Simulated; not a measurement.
# Na5SCoO2, a composed functional: a self-consistent calculation at fixed positions

Program: an electronic-structure code (development build), plane waves with its own PAW datasets. The cell is strained, with displaced atoms. It was generated, and needn't be a real material.

## Input

Lengths are in Å, energies in eV and positions fractional. Keys for the starting density, mixing and convergence are left out.

```yaml
crystal:
  lattice:
    - [4.553836, 0.023669, 0.007388]
    - [0.023669, 4.559524, 0.011708]
    - [0.012944, 0.020513, 7.971757]
  atoms:
    - { symbol: Na, position: [0.979656, 0.011338, 0.491277] }
    - { symbol: S, position: [0.517432, 0.516064, 0.503121] }
    - { symbol: Na, position: [0.053604, 0.506267, 0.266689] }
    - { symbol: Na, position: [0.49165, 0.001162, 0.274578] }
    - { symbol: Na, position: [0.950512, 0.496834, 0.724861] }
    - { symbol: Na, position: [0.53306, 0.968594, 0.742568] }
    - { symbol: Co, position: [0.017878, 0.014124, 0.987444] }
    - { symbol: O, position: [0.982942, 0.99484, 0.209759] }
    - { symbol: O, position: [0.997232, 0.97488, 0.801962] }
kpoints:
  mp_grid: { grid: [3, 3, 1], shift: [0, 0, 0] }
magnetization:
  spin_polarized: false
scf:
  occupations: { method: fermi_dirac }
hamiltonian:
  pseudopotentials: { kind: paw }
  xc: { preset: r2scan0, exx: 0.321 }
basis:
  ecutwfc: 500
```

## Result

The hybrid ran on the mesh above. Its free energy and density were then corrected to a 4×4×3 mesh, by adding the change that an r2SCAN run showed between the two meshes.

- Free energy: -14614.1568 eV per cell, -1623.7952 eV per atom (its zero depends on the PAW datasets)
- Valence electrons: 80
- k-points at the start of the run: 5
- Spin: not polarised

Electrons near each atom are the smooth valence density's integral over a sphere (radii in Å: Na 1.40, S 1.32, Co 1.39, O 0.95). The spheres may overlap, only waves up to 11 Å⁻¹ are summed, and the values aren't ionic charges.

| Atom | Electrons |
|---|---|
| Na 1 | 8.36 |
| S 2 | 5.33 |
| Na 3 | 8.36 |
| Na 4 | 8.37 |
| Na 5 | 8.38 |
| Na 6 | 8.40 |
| Co 7 | 18.44 |
| O 8 | 5.75 |
| O 9 | 6.03 |

Long-wave Fourier components of the smooth valence density, as its integral over the cell times exp(-iG·r), in electrons:

| h k l | d, Å | Re | Im |
|---|---|---|---|
| 0 0 1 | 7.972 | 1.79 | 0.78 |
| 0 1 0 | 4.559 | 28.7 | 1.24 |
| 1 0 0 | 4.554 | 28.2 | 1.50 |
| 0 0 2 | 3.986 | -12.1 | 4.35 |
| 0 1 1 | 3.966 | 12.5 | -0.56 |
| 1 0 1 | 3.959 | 7.45 | -2.37 |
| 0 1 -1 | 3.949 | 15.7 | -1.30 |
| 1 0 -1 | 3.949 | 19.1 | -3.47 |
| 1 1 0 | 3.239 | 5.60 | -1.28 |
| 1 -1 0 | 3.205 | 5.68 | 3.05 |
| 0 1 2 | 3.008 | 8.51 | 2.05 |
| 1 1 1 | 3.007 | 12.8 | -1.40 |
| 1 0 2 | 3.004 | 10.8 | -0.26 |
| 1 0 -2 | 2.994 | 7.44 | -2.90 |

This state isn't known to be the ground state.
